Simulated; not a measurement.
# I5B2Sr2N, r2SCAN: a self-consistent calculation at fixed positions

Program: an electronic-structure code (development build), plane waves with its own PAW datasets. The cell is a stack of two films. It was generated, and needn't be a real material.

## Input

Lengths are in Å, energies in eV and positions fractional. Keys for the starting density, mixing and convergence are left out.

```yaml
crystal:
  lattice:
    - [8.17416, 0.003335, -0.029123]
    - [-0.487003, -4.105805, -0.00528]
    - [-0.031358, 0.015063, 8.852807]
  atoms:
    - { symbol: I, position: [0.621285, 0.309496, 0.417869] }
    - { symbol: I, position: [0.225503, 0.833661, 0.120742] }
    - { symbol: B, position: [0.435179, 0.81914, 0.432626] }
    - { symbol: B, position: [0.425526, 0.346024, 0.149847] }
    - { symbol: I, position: [0.139081, 0.275208, 0.423046] }
    - { symbol: I, position: [0.720562, 0.832305, 0.149081] }
    - { symbol: I, position: [0.815, 0.453833, 0.837097] }
    - { symbol: Sr, position: [0.458589, 0.825924, 0.908119] }
    - { symbol: Sr, position: [0.125311, 0.138833, 0.757243] }
    - { symbol: "N", position: [0.338411, 0.729534, 0.669028] }
kpoints:
  mp_grid: { grid: [3, 5, 2], shift: [0.5, 0.0, 0.5] }
magnetization:
  spin_polarized: false
scf:
  occupations: { method: fermi_dirac }
  lower_state_search: "off"
hamiltonian:
  pseudopotentials: { kind: paw }
  xc: r2scan
total_charge: 2
basis:
  ecutwfc: 500
```

## Result

- Free energy: -45455.7292 eV per cell, -4545.5729 eV per atom (its zero depends on the PAW datasets)
- Energy extrapolated to zero smearing: -45455.5923 eV per cell
- Valence electrons: 114
- k-points at the start of the run: 15
- Spin: not polarised

Electrons near each atom are the smooth valence density's integral over a sphere (radii in Å: I 1.40, B 1.15, Sr 1.40, N 1.02). The spheres may overlap, only waves up to 11 Å⁻¹ are summed, and the values aren't ionic charges.

| Atom | Electrons |
|---|---|
| I 1 | 14.86 |
| I 2 | 15.08 |
| B 3 | 1.96 |
| B 4 | 2.05 |
| I 5 | 14.95 |
| I 6 | 14.96 |
| I 7 | 15.03 |
| Sr 8 | 8.19 |
| Sr 9 | 7.98 |
| N 10 | 4.40 |

Long-wave Fourier components of the smooth valence density, as its integral over the cell times exp(-iG·r), in electrons:

| h k l | d, Å | Re | Im |
|---|---|---|---|
| 0 0 1 | 8.853 | 5.89 | -10.6 |
| 1 0 0 | 8.117 | -4.96 | -1.50 |
| 1 0 -1 | 6.005 | 1.00 | -1.56 |
| 1 0 1 | 5.960 | -1.61 | 14.7 |
| 0 0 2 | 4.426 | -0.54 | 10.3 |
| 0 1 0 | 4.106 | -0.09 | -0.77 |
| 2 0 0 | 4.058 | -27.8 | -20.4 |
| 1 0 -2 | 3.898 | 3.95 | -6.28 |
| 1 0 2 | 3.874 | -18.8 | -4.32 |
| 1 -1 0 | 3.852 | -5.65 | -3.29 |
| 0 1 -1 | 3.729 | 3.76 | 42.2 |
| 0 1 1 | 3.720 | 13.8 | 21.5 |
| 2 0 -1 | 3.700 | 8.99 | 9.83 |
| 2 0 1 | 3.679 | -34.7 | 30.0 |

This state isn't known to be the ground state.
